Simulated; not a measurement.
# Sn4Sr2Cu2, a composed functional: a self-consistent calculation at fixed positions

Program: an electronic-structure code (development build), plane waves with its own PAW datasets. The cell is strained, with displaced atoms. It was generated, and needn't be a real material.

## Input

Lengths are in Å, energies in eV and positions fractional. Keys for the starting density, mixing and convergence are left out.

```yaml
crystal:
  lattice:
    - [4.397425, -0.118799, 0.089353]
    - [2.452818, -9.736592, -0.067476]
    - [-0.088375, -0.05186, -4.321464]
  atoms:
    - { symbol: Sn, position: [0.047238, 0.917815, 0.791942] }
    - { symbol: Sn, position: [0.955015, 0.06868, 0.27612] }
    - { symbol: Sr, position: [0.331465, 0.236106, 0.743402] }
    - { symbol: Sr, position: [0.592563, 0.781134, 0.294984] }
    - { symbol: Sn, position: [0.728097, 0.502295, 0.741854] }
    - { symbol: Sn, position: [0.277578, 0.493171, 0.266642] }
    - { symbol: Cu, position: [0.1642, 0.65953, 0.762737] }
    - { symbol: Cu, position: [0.849289, 0.350894, 0.264785] }
kpoints:
  mp_grid: { grid: [4, 2, 4], shift: [0.5, 0.0, 0.5] }
magnetization:
  spin_polarized: false
scf:
  occupations: { method: fermi_dirac }
  lower_state_search: "off"
hamiltonian:
  pseudopotentials: { kind: paw }
  xc: { exchange: { rpw86: 0.35, rpbe: 0.65 }, correlation: pbesol }
basis:
  ecutwfc: 420
```

## Result

- Free energy: -44652.7160 eV per cell, -5581.5895 eV per atom (its zero depends on the PAW datasets)
- Energy extrapolated to zero smearing: -44652.6675 eV per cell
- Valence electrons: 114
- k-points at the start of the run: 16
- Spin: not polarised

Electrons near each atom are the smooth valence density's integral over a sphere (radii in Å: Sn 1.40, Sr 1.40, Cu 1.40). The spheres may overlap, only waves up to 11 Å⁻¹ are summed, and the values aren't ionic charges.

| Atom | Electrons |
|---|---|
| Sn 1 | 12.56 |
| Sn 2 | 12.49 |
| Sr 3 | 8.12 |
| Sr 4 | 8.12 |
| Sn 5 | 12.52 |
| Sn 6 | 12.51 |
| Cu 7 | 18.71 |
| Cu 8 | 18.76 |

Long-wave Fourier components of the smooth valence density, as its integral over the cell times exp(-iG·r), in electrons:

| h k l | d, Å | Re | Im |
|---|---|---|---|
| 0 1 0 | 9.665 | -21.2 | 1.17 |
| 0 2 0 | 4.832 | 9.26 | 4.00 |
| 1 1 0 | 4.332 | 25.2 | -2.22 |
| 0 0 1 | 4.318 | -2.92 | 0.09 |
| 1 0 0 | 4.232 | 26.3 | -2.95 |
| 0 1 1 | 3.980 | -22.2 | 2.53 |
| 0 1 -1 | 3.906 | 26.5 | 3.27 |
| 1 2 0 | 3.723 | -12.4 | 5.20 |
| 1 -1 0 | 3.540 | -7.83 | 1.54 |
| 0 2 1 | 3.261 | 18.2 | -3.49 |
| 0 3 0 | 3.221 | 10.5 | -2.63 |
| 0 2 -1 | 3.180 | -17.4 | 3.55 |
| 1 1 -1 | 3.114 | 20.6 | 2.91 |
| 1 0 -1 | 3.094 | -17.4 | -3.83 |

This state isn't known to be the ground state.
